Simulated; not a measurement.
# O10Tb3Re2, r2SCAN +U: a self-consistent calculation at fixed positions

Program: an electronic-structure code (development build), plane waves with its own PAW datasets. The cell is a known structure type with other elements put in, at an estimated volume. It was generated, and needn't be a real material.

## Input

Lengths are in Å, energies in eV and positions fractional. Keys for the starting density, mixing and convergence are left out.

```yaml
crystal:
  lattice:
    - [3.816921, 3.800012, 0.0]
    - [3.816921, -3.800012, 0.0]
    - [2.953014, 0.0, -6.207846]
  symmetry: { detect: false, time_reversal: true }
  atoms:
    - { symbol: O, position: [0.6754, 0.6754, 0.5267] }
    - { symbol: O, position: [0.3246, 0.3246, 0.4733] }
    - { symbol: O, position: [0.9037, 0.9037, 0.7189] }
    - { symbol: O, position: [0.0963, 0.0963, 0.2811] }
    - { symbol: Tb, position: [0.25651, 0.74349, 0.5] }
    - { symbol: Tb, position: [0.74349, 0.25651, 0.5] }
    - { symbol: O, position: [0.4013, 0.8717, 0.7878] }
    - { symbol: O, position: [0.1283, 0.5987, 0.2122] }
    - { symbol: O, position: [0.5987, 0.1283, 0.2122] }
    - { symbol: O, position: [0.8717, 0.4013, 0.7878] }
    - { symbol: Tb, position: [0.0, 0.0, 0.0] }
    - { symbol: Re, position: [0.63546, 0.63546, 0.82572] }
    - { symbol: Re, position: [0.36454, 0.36454, 0.17428] }
    - { symbol: O, position: [0.6455, 0.6455, 0.0978] }
    - { symbol: O, position: [0.3545, 0.3545, 0.9022] }
kpoints:
  mp_grid: { grid: [4, 4, 3], shift: [0.5, 0.5, 0.5] }
magnetization:
  spin_polarized: false
scf:
  occupations: { method: fermi_dirac, width: 0.0444 }
hamiltonian:
  pseudopotentials: { kind: paw }
  xc: r2scan
  hubbard:
    projectors: atomic
    sites:
      - { species: Re, l: d, u: 2.05, j: 0.56 }
      - { species: Tb, l: f, u: 3.13, j: 0.85 }
basis:
  ecutwfc: 500
```

## Result

- Free energy: -57315.0572 eV per cell, -3821.0038 eV per atom (its zero depends on the PAW datasets)
- Energy extrapolated to zero smearing: -57315.0359 eV per cell
- Valence electrons: 147
- k-points at the start of the run: 24
- Spin: not polarised

Electrons near each atom are the smooth valence density's integral over a sphere (radii in Å: O 0.95, Tb 1.40, Re 1.40). The spheres may overlap, only waves up to 11 Å⁻¹ are summed, and the values aren't ionic charges.

| Atom | Electrons |
|---|---|
| O 1 | 5.80 |
| O 2 | 5.80 |
| O 3 | 5.88 |
| O 4 | 5.88 |
| Tb 5 | 16.63 |
| Tb 6 | 16.63 |
| O 7 | 5.83 |
| O 8 | 5.83 |
| O 9 | 5.83 |
| O 10 | 5.83 |
| Tb 11 | 16.62 |
| Re 12 | 15.51 |
| Re 13 | 15.51 |
| O 14 | 5.84 |
| O 15 | 5.84 |

Eigenvalues of the Hubbard occupation matrices (for one spin):

- Tb 5 4f: 0.03 0.03 0.03 1.00 1.00 1.00 1.00
- Tb 6 4f: 0.02 0.02 0.04 1.00 1.00 1.00 1.00
- Tb 11 4f: 0.02 0.03 0.04 1.00 1.00 1.00 1.00
- Re 12 5d: 0.59 0.66 0.67 0.69 0.77
- Re 13 5d: 0.59 0.66 0.67 0.69 0.77

Long-wave Fourier components of the smooth valence density, as its integral over the cell times exp(-iG·r), in electrons:

| h k l | d, Å | Re | Im |
|---|---|---|---|
| 0 0 1 | 6.208 | -3.68 | 0.00 |
| 0 1 0 | 5.106 | -5.30 | 0.00 |
| 1 0 0 | 5.106 | -5.30 | 0.00 |
| 0 1 1 | 4.755 | -12.6 | 0.00 |
| 1 0 1 | 4.755 | -12.6 | 0.00 |
| 1 -1 0 | 3.800 | 17.2 | -0.02 |
| 1 1 1 | 3.780 | 11.2 | 0.00 |
| 1 1 0 | 3.447 | 28.1 | 0.00 |
| 0 1 -1 | 3.442 | 21.7 | 0.00 |
| 1 0 -1 | 3.442 | 21.7 | 0.00 |
| 1 -1 1 | 3.241 | 36.3 | 0.02 |
| 1 -1 -1 | 3.241 | 36.3 | 0.02 |
| 0 1 2 | 3.131 | 5.93 | 0.00 |
| 1 0 2 | 3.131 | 5.93 | 0.00 |

This state isn't known to be the ground state.
